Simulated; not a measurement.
# B2O6Li2Cd2Te, r2SCAN: a self-consistent calculation at fixed positions

Program: an electronic-structure code (development build), plane waves with its own PAW datasets. The cell is a crystal's, with a point defect. It was generated, and needn't be a real material.

## Input

Lengths are in Å, energies in eV and positions fractional. Keys for the starting density, mixing and convergence are left out.

```yaml
crystal:
  lattice:
    - [2.141465, 4.484456, 2.877113]
    - [6.557208, 0.019718, -0.005465]
    - [-0.030288, 0.136617, -5.74655]
  atoms:
    - { symbol: B, position: [0.177975, 0.738183, 0.91714] }
    - { symbol: B, position: [0.812332, 0.273224, 0.056918] }
    - { symbol: O, position: [0.34409, 0.825007, 0.85023] }
    - { symbol: O, position: [0.616969, 0.183277, 0.128529] }
    - { symbol: O, position: [0.268513, 0.697606, 0.228211] }
    - { symbol: O, position: [0.733391, 0.292456, 0.777964] }
    - { symbol: Li, position: [0.431346, 0.352453, 0.368979] }
    - { symbol: Li, position: [0.557403, 0.683688, 0.619146] }
    - { symbol: Cd, position: [0.153702, 0.217769, 0.736935] }
    - { symbol: Cd, position: [0.829672, 0.766724, 0.260788] }
    - { symbol: O, position: [0.04923, 0.323483, 0.2965] }
    - { symbol: O, position: [0.949541, 0.67463, 0.703918] }
    - { symbol: Te, position: [0.759743, 0.034086, 0.863232] }
kpoints:
  mp_grid: { grid: [4, 3, 4], shift: [0.5, 0.5, 0.0] }
magnetization:
  spin_polarized: false
scf:
  occupations: { method: gaussian, width: 0.1986 }
  lower_state_search: "off"
hamiltonian:
  pseudopotentials: { kind: paw }
  xc: r2scan
basis:
  ecutwfc: 500
```

## Result

- Free energy: -27662.4414 eV per cell, -2127.8801 eV per atom (its zero depends on the PAW datasets)
- Energy extrapolated to zero smearing: -27662.4253 eV per cell
- Valence electrons: 104
- k-points at the start of the run: 24
- Spin: not polarised

Electrons near each atom are the smooth valence density's integral over a sphere (radii in Å: B 1.15, O 0.95, Li 1.40, Cd 1.40, Te 1.40). The spheres may overlap, only waves up to 11 Å⁻¹ are summed, and the values aren't ionic charges.

| Atom | Electrons |
|---|---|
| B 1 | 3.99 |
| B 2 | 4.15 |
| O 3 | 5.75 |
| O 4 | 5.72 |
| O 5 | 5.70 |
| O 6 | 6.13 |
| Li 7 | 3.01 |
| Li 8 | 2.94 |
| Cd 9 | 18.56 |
| Cd 10 | 18.58 |
| O 11 | 5.67 |
| O 12 | 5.74 |
| Te 13 | 15.39 |

Long-wave Fourier components of the smooth valence density, as its integral over the cell times exp(-iG·r), in electrons:

| h k l | d, Å | Re | Im |
|---|---|---|---|
| 0 1 0 | 5.932 | 12.3 | -2.35 |
| 0 0 1 | 4.908 | 11.7 | 9.97 |
| 1 0 -1 | 4.809 | -15.6 | 5.79 |
| 1 1 0 | 4.703 | -10.6 | 9.98 |
| 1 0 0 | 4.545 | 17.5 | 11.9 |
| 0 1 1 | 4.267 | 35.0 | 8.97 |
| 1 1 -1 | 4.261 | -3.69 | 3.57 |
| 0 1 -1 | 3.431 | -9.80 | -12.4 |
| 1 -1 -1 | 3.366 | -5.23 | 7.56 |
| 1 2 0 | 3.180 | -12.8 | 5.53 |
| 1 -1 0 | 3.037 | 5.93 | 8.85 |
| 0 2 0 | 2.966 | -38.9 | -5.95 |
| 1 1 1 | 2.906 | 24.0 | 10.7 |
| 1 0 -2 | 2.873 | -14.1 | -1.76 |

This state isn't known to be the ground state.
